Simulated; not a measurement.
# As10Ti4, a composed functional: a self-consistent calculation at fixed positions

Program: an electronic-structure code (development build), plane waves with its own PAW datasets. The cell is a known structure type with other elements put in, then strained and with its atoms displaced. It was generated, and needn't be a real material.

## Input

Lengths are in Å, energies in eV and positions fractional. Keys for the starting density, mixing and convergence are left out.

```yaml
crystal:
  lattice:
    - [9.6515, 0.059881, 0.013675]
    - [0.059881, 9.639004, 0.011161]
    - [0.004098, 0.003345, 2.891443]
  atoms:
    - { symbol: As, position: [0.999353, 0.503647, 0.992885] }
    - { symbol: As, position: [0.498429, 0.997569, 0.981085] }
    - { symbol: Ti, position: [0.176928, 0.6839, 0.498225] }
    - { symbol: Ti, position: [0.325303, 0.172293, 0.494038] }
    - { symbol: Ti, position: [0.816723, 0.317977, 0.511121] }
    - { symbol: Ti, position: [0.676277, 0.818392, 0.487997] }
    - { symbol: As, position: [0.066072, 0.206205, 0.002145] }
    - { symbol: As, position: [0.795203, 0.059609, 0.984412] }
    - { symbol: As, position: [0.930751, 0.795624, 0.987251] }
    - { symbol: As, position: [0.205514, 0.938345, 0.006322] }
    - { symbol: As, position: [0.562562, 0.294358, 0.016495] }
    - { symbol: As, position: [0.289447, 0.436891, 0.985847] }
    - { symbol: As, position: [0.439713, 0.70716, 0.991821] }
    - { symbol: As, position: [0.702753, 0.567683, 0.99634] }
kpoints:
  mp_grid: { grid: [2, 2, 6], shift: [0.0, 0.5, 0.0] }
magnetization:
  spin_polarized: false
scf:
  occupations: { method: fermi_dirac }
  lower_state_search: "off"
hamiltonian:
  pseudopotentials: { kind: paw }
  xc: { exchange: { slater: 0.62, b88: 0.38 }, correlation: pbe }
basis:
  ecutwfc: 420
```

## Result

- Free energy: -57692.3242 eV per cell, -4120.8803 eV per atom (its zero depends on the PAW datasets)
- Energy extrapolated to zero smearing: -57692.1370 eV per cell
- Valence electrons: 198
- k-points at the start of the run: 12
- Spin: not polarised

Electrons near each atom are the smooth valence density's integral over a sphere (radii in Å: As 1.40, Ti 1.40). The spheres may overlap, only waves up to 11 Å⁻¹ are summed, and the values aren't ionic charges.

| Atom | Electrons |
|---|---|
| As 1 | 13.94 |
| As 2 | 14.01 |
| Ti 3 | 10.75 |
| Ti 4 | 10.79 |
| Ti 5 | 10.74 |
| Ti 6 | 10.82 |
| As 7 | 13.86 |
| As 8 | 13.88 |
| As 9 | 13.90 |
| As 10 | 13.90 |
| As 11 | 13.88 |
| As 12 | 13.85 |
| As 13 | 13.89 |
| As 14 | 13.90 |

Long-wave Fourier components of the smooth valence density, as its integral over the cell times exp(-iG·r), in electrons:

| h k l | d, Å | Re | Im |
|---|---|---|---|
| 1 0 0 | 9.651 | -0.78 | 0.41 |
| 0 1 0 | 9.638 | 1.30 | 1.44 |
| 1 1 0 | 6.862 | -8.85 | -0.59 |
| 1 -1 0 | 6.778 | -6.59 | -0.31 |
| 2 0 0 | 4.825 | -6.59 | -0.92 |
| 0 2 0 | 4.819 | -6.70 | -0.54 |
| 2 1 0 | 4.337 | 1.83 | 2.39 |
| 1 2 0 | 4.333 | -1.53 | -1.62 |
| 2 -1 0 | 4.294 | -2.45 | 1.63 |
| 1 -2 0 | 4.290 | 3.00 | -1.28 |
| 2 2 0 | 3.431 | -16.8 | 0.35 |
| 2 -2 0 | 3.389 | -16.8 | 1.62 |
| 3 0 0 | 3.217 | -2.43 | 0.27 |
| 0 3 0 | 3.213 | 1.08 | 0.12 |

This state isn't known to be the ground state.
